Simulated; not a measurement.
# Zn8Th2, PBE: a self-consistent calculation at fixed positions

Program: an electronic-structure code (development build), plane waves with its own PAW datasets. The cell is strained, with displaced atoms. It was generated, and needn't be a real material.

## Input

Lengths are in Å, energies in eV and positions fractional. Keys for the starting density, mixing and convergence are left out.

```yaml
crystal:
  lattice:
    - [-2.084894, 2.117244, 5.2811]
    - [4.419353, 0.061272, 0.07767]
    - [2.207438, 6.437267, -5.265834]
  atoms:
    - { symbol: Zn, position: [0.124963, 0.243041, 0.619725] }
    - { symbol: Zn, position: [0.619475, 0.241433, 0.121811] }
    - { symbol: Zn, position: [0.372488, 0.738809, 0.872367] }
    - { symbol: Zn, position: [0.877797, 0.759313, 0.372021] }
    - { symbol: Zn, position: [0.064785, 0.368934, 0.308072] }
    - { symbol: Zn, position: [0.560301, 0.37892, 0.806461] }
    - { symbol: Zn, position: [0.429238, 0.616298, 0.195303] }
    - { symbol: Zn, position: [0.920637, 0.616534, 0.69301] }
    - { symbol: Th, position: [0.994966, 0.003719, 0.995182] }
    - { symbol: Th, position: [0.496844, 0.006564, 0.504702] }
kpoints:
  mp_grid: { grid: [4, 4, 3], shift: [0.0, 0.0, 0.5] }
magnetization:
  spin_polarized: false
scf:
  occupations: { method: fermi_dirac }
  lower_state_search: "off"
hamiltonian:
  pseudopotentials: { kind: paw }
  xc: pbe
basis:
  ecutwfc: 420
```

## Result

- Free energy: -53022.2296 eV per cell, -5302.2230 eV per atom (its zero depends on the PAW datasets)
- Energy extrapolated to zero smearing: -53022.1316 eV per cell
- Valence electrons: 120
- k-points at the start of the run: 26
- Spin: not polarised

Electrons near each atom are the smooth valence density's integral over a sphere (radii in Å: Zn 1.40, Th 1.40). The spheres may overlap, only waves up to 11 Å⁻¹ are summed, and the values aren't ionic charges.

| Atom | Electrons |
|---|---|
| Zn 1 | 11.32 |
| Zn 2 | 11.30 |
| Zn 3 | 11.31 |
| Zn 4 | 11.31 |
| Zn 5 | 11.42 |
| Zn 6 | 11.44 |
| Zn 7 | 11.39 |
| Zn 8 | 11.40 |
| Th 9 | 8.36 |
| Th 10 | 8.38 |

Long-wave Fourier components of the smooth valence density, as the integral over the cell of the density times exp(-iG·r), in electrons:

| h k l | d, Å | Re | Im |
|---|---|---|---|
| 0 0 1 | 7.926 | -0.35 | 0.46 |
| 1 0 0 | 5.463 | -0.39 | -0.18 |
| 1 0 -1 | 5.314 | -22.8 | 1.14 |
| 0 1 0 | 4.130 | -15.0 | -1.29 |
| 1 -1 -1 | 4.028 | -17.5 | 0.34 |
| 1 0 1 | 3.971 | -16.0 | -0.66 |
| 0 0 2 | 3.963 | -17.1 | 0.28 |
| 0 1 1 | 3.925 | -1.20 | -0.66 |
| 1 0 -2 | 3.802 | 0.06 | -1.44 |
| 1 -1 0 | 3.797 | 2.10 | 0.57 |
| 0 1 -1 | 3.446 | -0.36 | 1.28 |
| 1 -1 -2 | 3.415 | 0.53 | -1.27 |
| 0 1 2 | 3.116 | 7.88 | -2.00 |
| 1 -1 1 | 3.030 | 7.30 | 0.49 |

This state isn't known to be the ground state.
